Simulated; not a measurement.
# CsHgCl3, PBE: a self-consistent calculation at fixed positions

Program: an electronic-structure code (development build), plane waves with its own PAW datasets. The cell matches entry 1010121 of the Crystallography Open Database, at 1.044 times its volume per atom.

## Input

Lengths are in Å, energies in eV and positions fractional. Keys for the starting density, mixing and convergence are left out.

```yaml
crystal:
  lattice:
    - [5.519039, 0.0, 0.0]
    - [0.0, 5.519039, 0.0]
    - [0.0, 0.0, 5.519039]
  atoms:
    - { symbol: Cs, position: [0.0, 0.0, 0.0] }
    - { symbol: Hg, position: [0.5, 0.5, 0.5] }
    - { symbol: Cl, position: [0.0, 0.5, 0.5] }
    - { symbol: Cl, position: [0.5, 0.0, 0.5] }
    - { symbol: Cl, position: [0.5, 0.5, 0.0] }
kpoints:
  mp_grid: { grid: [3, 3, 3], shift: [0.0, 0.0, 0.0] }
magnetization:
  spin_polarized: false
scf:
  occupations: { method: fermi_dirac }
  lower_state_search: "off"
hamiltonian:
  pseudopotentials: { kind: paw }
  xc: pbe
basis:
  ecutwfc: 420
```

## Result

- Free energy: -22728.5563 eV per cell, -4545.7113 eV per atom (its zero depends on the PAW datasets)
- Energy extrapolated to zero smearing: -22728.5394 eV per cell
- Valence electrons: 50
- k-points at the start of the run: 4
- Spin: not polarised

Electrons near each atom are the smooth valence density's integral over a sphere (radii in Å: Cs 1.40, Hg 1.40, Cl 1.28). The spheres may overlap, only waves up to 11 Å⁻¹ are summed, and the values aren't ionic charges.

| Atom | Electrons |
|---|---|
| Cs 1 | 6.67 |
| Hg 2 | 18.32 |
| Cl 3 | 6.14 |
| Cl 4 | 6.14 |
| Cl 5 | 6.14 |

Long-wave Fourier components of the smooth valence density, as its integral over the cell times exp(-iG·r), in electrons:

| h k l | d, Å | Re | Im |
|---|---|---|---|
| 0 0 1 | 5.519 | -16.6 | 0.00 |
| 0 1 0 | 5.519 | -16.6 | 0.00 |
| 1 0 0 | 5.519 | -16.6 | 0.00 |
| 0 1 1 | 3.902 | 14.6 | 0.00 |
| 0 1 -1 | 3.902 | 14.6 | 0.00 |
| 1 0 1 | 3.902 | 14.6 | 0.00 |
| 1 0 -1 | 3.902 | 14.6 | 0.00 |
| 1 1 0 | 3.902 | 14.6 | 0.00 |
| 1 -1 0 | 3.902 | 14.6 | 0.00 |
| 1 1 1 | 3.186 | 1.73 | 0.00 |
| 1 1 -1 | 3.186 | 1.73 | 0.00 |
| 1 -1 1 | 3.186 | 1.73 | 0.00 |
| 1 -1 -1 | 3.186 | 1.73 | 0.00 |
| 0 0 2 | 2.760 | 23.3 | 0.00 |

This state isn't known to be the ground state.
